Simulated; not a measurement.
# Al2Ge2Ba3, PBE: a self-consistent calculation at fixed positions

Program: an electronic-structure code (development build), plane waves with its own PAW datasets. The cell is a known structure type with other elements put in, at an estimated volume. It was generated, and needn't be a real material.

## Input

Lengths are in Å, energies in eV and positions fractional. Keys for the starting density, mixing and convergence are left out.

```yaml
crystal:
  lattice:
    - [0.0, 0.0, 5.021508]
    - [4.410862, 0.0, 0.0]
    - [2.205431, 9.905717, -2.510754]
  atoms:
    - { symbol: Al, position: [0.4378, 0.0622, 0.8756] }
    - { symbol: Al, position: [0.5622, 0.9378, 0.1244] }
    - { symbol: Ge, position: [0.3629, 0.6371, 0.7258] }
    - { symbol: Ge, position: [0.6371, 0.3629, 0.2742] }
    - { symbol: Ba, position: [0.0, 0.5, 0.0] }
    - { symbol: Ba, position: [0.1829, 0.8171, 0.3658] }
    - { symbol: Ba, position: [0.8171, 0.1829, 0.6342] }
kpoints:
  mp_grid: { grid: [4, 4, 2], shift: [0.0, 0.5, 0.0] }
magnetization:
  spin_polarized: false
scf:
  occupations: { method: fermi_dirac, width: 0.0118 }
  lower_state_search: "off"
hamiltonian:
  pseudopotentials: { kind: paw }
  xc: pbe
basis:
  ecutwfc: 420
```

## Result

- Free energy: -27516.9994 eV per cell, -3930.9999 eV per atom (its zero depends on the PAW datasets)
- Energy extrapolated to zero smearing: -27516.9992 eV per cell
- Valence electrons: 64
- k-points at the start of the run: 16
- Spin: not polarised

Electrons near each atom are the smooth valence density's integral over a sphere (radii in Å: Al 1.40, Ge 1.40, Ba 1.40). The spheres may overlap, only waves up to 11 Å⁻¹ are summed, and the values aren't ionic charges.

| Atom | Electrons |
|---|---|
| Al 1 | 2.08 |
| Al 2 | 2.08 |
| Ge 3 | 12.88 |
| Ge 4 | 12.88 |
| Ba 5 | 7.38 |
| Ba 6 | 7.37 |
| Ba 7 | 7.37 |

Long-wave Fourier components of the smooth valence density, as its integral over the cell times exp(-iG·r), in electrons:

| h k l | d, Å | Re | Im |
|---|---|---|---|
| 0 0 1 | 9.906 | -3.20 | 0.00 |
| 0 0 2 | 4.953 | -18.2 | 0.00 |
| 1 0 0 | 4.868 | -7.20 | 0.00 |
| 1 0 -1 | 4.868 | -7.21 | 0.00 |
| 0 1 0 | 4.305 | -13.5 | 0.00 |
| 0 1 1 | 4.305 | -13.5 | 0.00 |
| 1 0 1 | 3.997 | 13.4 | 0.00 |
| 1 0 -2 | 3.997 | 13.4 | 0.00 |
| 0 1 2 | 3.668 | 5.78 | 0.00 |
| 0 1 -1 | 3.668 | 5.78 | 0.00 |
| 1 1 0 | 3.314 | 23.1 | 0.00 |
| 1 -1 -1 | 3.314 | 23.1 | 0.00 |
| 0 0 3 | 3.302 | 19.0 | 0.00 |
| 1 1 1 | 3.143 | -12.7 | 0.00 |

This state isn't known to be the ground state.
